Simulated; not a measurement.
# Ag4Na4O4, r2SCAN: a self-consistent calculation at fixed positions

Program: an electronic-structure code (development build), plane waves with its own PAW datasets. The cell is a known structure type with other elements put in, at an estimated volume, with no exact symmetry. It was generated, and needn't be a real material.

## Input

Lengths are in Å, energies in eV and positions fractional. Keys for the starting density, mixing and convergence are left out.

```yaml
crystal:
  lattice:
    - [0.08725911, 0.03478935, 4.56918308]
    - [4.8127942, -4.81899474, 2.33868552]
    - [4.68110829, 4.77456795, -2.15876198]
  atoms:
    - { symbol: Ag, position: [0.167295, 0.002247, 0.316424] }
    - { symbol: Ag, position: [0.150102, 0.688387, 0.009943] }
    - { symbol: Ag, position: [0.851575, 0.012927, 0.693641] }
    - { symbol: Ag, position: [0.846957, 0.31318, 0.00768] }
    - { symbol: Na, position: [0.499217, 0.660799, 0.660113] }
    - { symbol: Na, position: [0.159345, 0.339362, 0.656332] }
    - { symbol: Na, position: [0.498953, 0.348665, 0.334053] }
    - { symbol: Na, position: [0.82942, 0.656804, 0.338122] }
    - { symbol: O, position: [0.99983, 0.30693, 0.307299] }
    - { symbol: O, position: [0.292173, 0.697574, 0.306064] }
    - { symbol: O, position: [0.001314, 0.697063, 0.690615] }
    - { symbol: O, position: [0.698199, 0.303972, 0.69775] }
kpoints:
  mp_grid: { grid: [4, 3, 3], shift: [0.5, 0.0, 0.5] }
magnetization:
  spin_polarized: false
scf:
  occupations: { method: cold, width: 0.0161 }
hamiltonian:
  pseudopotentials: { kind: paw }
  xc: r2scan
basis:
  ecutwfc: 500
```

## Result

- Free energy: -38644.7425 eV per cell, -3220.3952 eV per atom (its zero depends on the PAW datasets)
- Energy extrapolated to zero smearing: -38644.7425 eV per cell
- Valence electrons: 136
- k-points at the start of the run: 18
- Spin: not polarised

Electrons near each atom are the smooth valence density's integral over a sphere (radii in Å: Ag 1.40, Na 1.40, O 0.95). The spheres may overlap, only waves up to 11 Å⁻¹ are summed, and the values aren't ionic charges.

| Atom | Electrons |
|---|---|
| Ag 1 | 18.16 |
| Ag 2 | 18.19 |
| Ag 3 | 18.20 |
| Ag 4 | 18.21 |
| Na 5 | 8.41 |
| Na 6 | 8.42 |
| Na 7 | 8.42 |
| Na 8 | 8.43 |
| O 9 | 5.67 |
| O 10 | 5.68 |
| O 11 | 5.61 |
| O 12 | 5.67 |

Long-wave Fourier components of the smooth valence density, as the integral over the cell of the density times exp(-iG·r), in electrons:

| h k l | d, Å | Re | Im |
|---|---|---|---|
| 0 1 0 | 6.791 | -4.57 | -1.33 |
| 0 0 1 | 6.725 | -4.02 | -1.77 |
| 0 1 -1 | 4.814 | -13.9 | -1.40 |
| 0 1 1 | 4.744 | -11.3 | 1.97 |
| 1 1 0 | 4.177 | 34.0 | -2.35 |
| 1 0 0 | 4.151 | 34.3 | -0.78 |
| 1 1 -1 | 4.101 | 32.4 | 0.21 |
| 1 0 -1 | 4.055 | 34.1 | 0.78 |
| 0 2 0 | 3.396 | -18.2 | -1.99 |
| 0 0 2 | 3.363 | -19.2 | -2.14 |
| 1 1 1 | 3.172 | -8.48 | 3.25 |
| 1 0 1 | 3.170 | -8.25 | 1.99 |
| 1 2 0 | 3.163 | -7.87 | -2.10 |
| 1 2 -1 | 3.140 | -9.19 | -3.54 |

This state isn't known to be the ground state.
